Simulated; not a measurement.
# Ni4Sn2V2, r2SCAN: a self-consistent calculation at fixed positions

Program: an electronic-structure code (development build), plane waves with its own PAW datasets. The cell is strained, with displaced atoms. It was generated, and needn't be a real material.

## Input

Lengths are in Å, energies in eV and positions fractional. Keys for the starting density, mixing and convergence are left out.

```yaml
crystal:
  lattice:
    - [-6.212897, 3.055439, 3.115112]
    - [3.097846, 0.111154, 2.986753]
    - [3.155659, 3.100519, 0.05334]
  atoms:
    - { symbol: Ni, position: [0.12069, 0.378354, 0.351751] }
    - { symbol: Ni, position: [0.618725, 0.880151, 0.870827] }
    - { symbol: Ni, position: [0.373887, 0.113169, 0.130554] }
    - { symbol: Ni, position: [0.883831, 0.619581, 0.631761] }
    - { symbol: Sn, position: [0.000598, 0.010467, 0.997941] }
    - { symbol: Sn, position: [0.503672, 0.4856, 0.495082] }
    - { symbol: V, position: [0.252833, 0.765615, 0.741879] }
    - { symbol: V, position: [0.743796, 0.243907, 0.24007] }
kpoints:
  mp_grid: { grid: [3, 5, 5], shift: [0.5, 0.5, 0.0] }
magnetization:
  spin_polarized: false
scf:
  occupations: { method: fermi_dirac }
  lower_state_search: "off"
hamiltonian:
  pseudopotentials: { kind: paw }
  xc: r2scan
basis:
  ecutwfc: 500
```

## Result

- Free energy: -41293.0359 eV per cell, -5161.6295 eV per atom (its zero depends on the PAW datasets)
- Energy extrapolated to zero smearing: -41292.9149 eV per cell
- Valence electrons: 126
- k-points at the start of the run: 38
- Spin: not polarised

Electrons near each atom are the smooth valence density's integral over a sphere (radii in Å: Ni 1.38, Sn 1.40, V 1.40). The spheres may overlap, only waves up to 11 Å⁻¹ are summed, and the values aren't ionic charges.

| Atom | Electrons |
|---|---|
| Ni 1 | 17.81 |
| Ni 2 | 17.87 |
| Ni 3 | 17.83 |
| Ni 4 | 17.83 |
| Sn 5 | 12.48 |
| Sn 6 | 12.48 |
| V 7 | 12.06 |
| V 8 | 12.02 |

Long-wave Fourier components of the smooth valence density, as the integral over the cell of the density times exp(-iG·r), in electrons:

| h k l | d, Å | Re | Im |
|---|---|---|---|
| 1 0 0 | 7.149 | -0.08 | -0.69 |
| 1 -1 -1 | 3.768 | -2.12 | 3.61 |
| 0 0 1 | 3.669 | 1.56 | -1.23 |
| 0 1 1 | 3.604 | -1.22 | 0.04 |
| 2 0 0 | 3.575 | 3.49 | -0.92 |
| 0 1 0 | 3.573 | 1.81 | -1.18 |
| 1 0 -1 | 3.519 | 2.03 | 0.11 |
| 1 -1 0 | 3.433 | -4.08 | -1.17 |
| 2 -1 -1 | 3.116 | -21.7 | 0.47 |
| 1 0 1 | 3.058 | -21.5 | -0.27 |
| 1 1 0 | 3.003 | -21.9 | -1.35 |
| 1 1 1 | 2.856 | -0.61 | -1.17 |
| 2 0 -1 | 2.813 | 1.05 | -2.07 |
| 2 -1 0 | 2.768 | -0.62 | 0.46 |

This state isn't known to be the ground state. Spin polarisation was switched off, and a magnetic state may lie much lower.
